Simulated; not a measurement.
# Ca2Al2F10, r2SCAN: a self-consistent calculation at fixed positions

Program: an electronic-structure code (development build), plane waves with its own PAW datasets. The cell matches entry 1000300 of the Crystallography Open Database, at 0.998 times its volume per atom.

## Input

Lengths are in Å, energies in eV and positions fractional. Keys for the starting density, mixing and convergence are left out.

```yaml
crystal:
  lattice:
    - [4.35344386, 3.15664656, 0.0]
    - [4.35344386, -3.15664656, 0.0]
    - [3.10864475, 0.0, -6.65438285]
  atoms:
    - { symbol: Ca, position: [0.5424, 0.4576, 0.75] }
    - { symbol: Ca, position: [0.4576, 0.5424, 0.25] }
    - { symbol: Al, position: [0.0, 0.0, 0.0] }
    - { symbol: Al, position: [0.0, 0.0, 0.5] }
    - { symbol: F, position: [0.9422, 0.0578, 0.75] }
    - { symbol: F, position: [0.0578, 0.9422, 0.25] }
    - { symbol: F, position: [0.7283, 0.2945, 0.0263] }
    - { symbol: F, position: [0.7055, 0.2717, 0.4737] }
    - { symbol: F, position: [0.2717, 0.7055, 0.9737] }
    - { symbol: F, position: [0.2945, 0.7283, 0.5263] }
    - { symbol: F, position: [0.7611, 0.7967, 0.113] }
    - { symbol: F, position: [0.2033, 0.2389, 0.387] }
    - { symbol: F, position: [0.2389, 0.2033, 0.887] }
    - { symbol: F, position: [0.7967, 0.7611, 0.613] }
kpoints:
  mp_grid: { grid: [4, 4, 3], shift: [0.0, 0.0, 0.0] }
magnetization:
  spin_polarized: false
scf:
  occupations: { method: fermi_dirac }
  lower_state_search: "off"
hamiltonian:
  pseudopotentials: { kind: paw }
  xc: r2scan
basis:
  ecutwfc: 500
```

## Result

- Free energy: -12849.0756 eV per cell, -917.7911 eV per atom (its zero depends on the PAW datasets)
- Energy extrapolated to zero smearing: -12849.0756 eV per cell
- Valence electrons: 96
- k-points at the start of the run: 17
- Spin: not polarised

Electrons near each atom are the smooth valence density's integral over a sphere (radii in Å: Ca 1.40, Al 1.40, F 0.96). The spheres may overlap, only waves up to 11 Å⁻¹ are summed, and the values aren't ionic charges.

| Atom | Electrons |
|---|---|
| Ca 1 | 8.53 |
| Ca 2 | 8.53 |
| Al 3 | 4.73 |
| Al 4 | 4.73 |
| F 5 | 6.83 |
| F 6 | 6.83 |
| F 7 | 6.82 |
| F 8 | 6.82 |
| F 9 | 6.82 |
| F 10 | 6.82 |
| F 11 | 6.82 |
| F 12 | 6.82 |
| F 13 | 6.82 |
| F 14 | 6.82 |

Long-wave Fourier components of the smooth valence density, as its integral over the cell times exp(-iG·r), in electrons:

| h k l | d, Å | Re | Im |
|---|---|---|---|
| 0 1 0 | 4.929 | -0.45 | 0.00 |
| 1 0 0 | 4.929 | -0.45 | 0.00 |
| 0 1 1 | 4.583 | 4.27 | 0.00 |
| 1 0 1 | 4.583 | -4.27 | 0.00 |
| 1 1 0 | 3.944 | 28.6 | 0.00 |
| 0 1 -1 | 3.538 | -3.08 | 0.00 |
| 1 0 -1 | 3.538 | 3.08 | 0.00 |
| 1 1 2 | 3.331 | 3.05 | 0.00 |
| 0 0 2 | 3.327 | 2.93 | 0.00 |
| 0 1 2 | 3.174 | 20.0 | 0.00 |
| 1 0 2 | 3.174 | 20.0 | 0.00 |
| 1 -1 0 | 3.157 | 20.8 | 0.00 |
| 1 -1 1 | 2.852 | 0.03 | 0.00 |
| 1 -1 -1 | 2.852 | -0.03 | 0.00 |

This state isn't known to be the ground state.
